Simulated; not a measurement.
# Ag2Pd2S4, PBE: a self-consistent calculation at fixed positions

Program: an electronic-structure code (development build), plane waves with its own PAW datasets. The cell is a known structure type with other elements put in, then strained and with its atoms displaced. It was generated, and needn't be a real material.

## Input

Lengths are in Å, energies in eV and positions fractional. Keys for the starting density, mixing and convergence are left out.

```yaml
crystal:
  lattice:
    - [-0.034713, 5.183694, 0.021064]
    - [5.123865, -0.034713, -0.009]
    - [2.554493, 2.551281, -5.646661]
  atoms:
    - { symbol: Ag, position: [0.502142, 0.501679, 0.987828] }
    - { symbol: Ag, position: [0.259779, 0.740356, 0.500454] }
    - { symbol: Pd, position: [0.988445, 0.989647, 0.999611] }
    - { symbol: Pd, position: [0.74383, 0.241123, 0.500737] }
    - { symbol: S, position: [0.294209, 0.304962, 0.422511] }
    - { symbol: S, position: [0.029121, 0.533732, 0.913424] }
    - { symbol: S, position: [0.452668, 0.949569, 0.094477] }
    - { symbol: S, position: [0.691052, 0.693583, 0.579801] }
kpoints:
  mp_grid: { grid: [4, 4, 3], shift: [0.0, 0.5, 0.5] }
magnetization:
  spin_polarized: false
scf:
  occupations: { method: gaussian, width: 0.0195 }
  lower_state_search: "off"
hamiltonian:
  pseudopotentials: { kind: paw }
  xc: pbe
basis:
  ecutwfc: 420
```

## Result

- Free energy: -32733.4896 eV per cell, -4091.6862 eV per atom (its zero depends on the PAW datasets)
- Energy extrapolated to zero smearing: -32733.4891 eV per cell
- Valence electrons: 98
- k-points at the start of the run: 24
- Spin: not polarised

Electrons near each atom are the smooth valence density's integral over a sphere (radii in Å: Ag 1.40, Pd 1.40, S 1.32). The spheres may overlap, only waves up to 11 Å⁻¹ are summed, and the values aren't ionic charges.

| Atom | Electrons |
|---|---|
| Ag 1 | 18.21 |
| Ag 2 | 18.32 |
| Pd 3 | 16.99 |
| Pd 4 | 17.01 |
| S 5 | 5.25 |
| S 6 | 5.28 |
| S 7 | 5.30 |
| S 8 | 5.31 |

Long-wave Fourier components of the smooth valence density, as its integral over the cell times exp(-iG·r), in electrons:

| h k l | d, Å | Re | Im |
|---|---|---|---|
| 0 0 1 | 5.652 | -0.39 | 1.29 |
| 1 0 0 | 4.726 | -5.13 | -1.77 |
| 1 0 1 | 4.697 | -0.96 | 3.71 |
| 0 1 1 | 4.673 | -1.92 | -3.48 |
| 0 1 0 | 4.661 | -4.09 | 4.22 |
| 1 -1 0 | 3.668 | 0.10 | 2.26 |
| 1 1 1 | 3.619 | -0.17 | 1.18 |
| 1 -1 -1 | 3.089 | 39.9 | -2.99 |
| 1 -1 1 | 3.066 | 40.0 | -0.83 |
| 1 0 -1 | 3.060 | 4.50 | -0.70 |
| 1 1 0 | 3.053 | 40.1 | 1.70 |
| 1 1 2 | 3.044 | 39.4 | 3.81 |
| 0 1 2 | 3.041 | 2.13 | -4.11 |
| 1 0 2 | 3.036 | 1.10 | 2.42 |

This state isn't known to be the ground state.
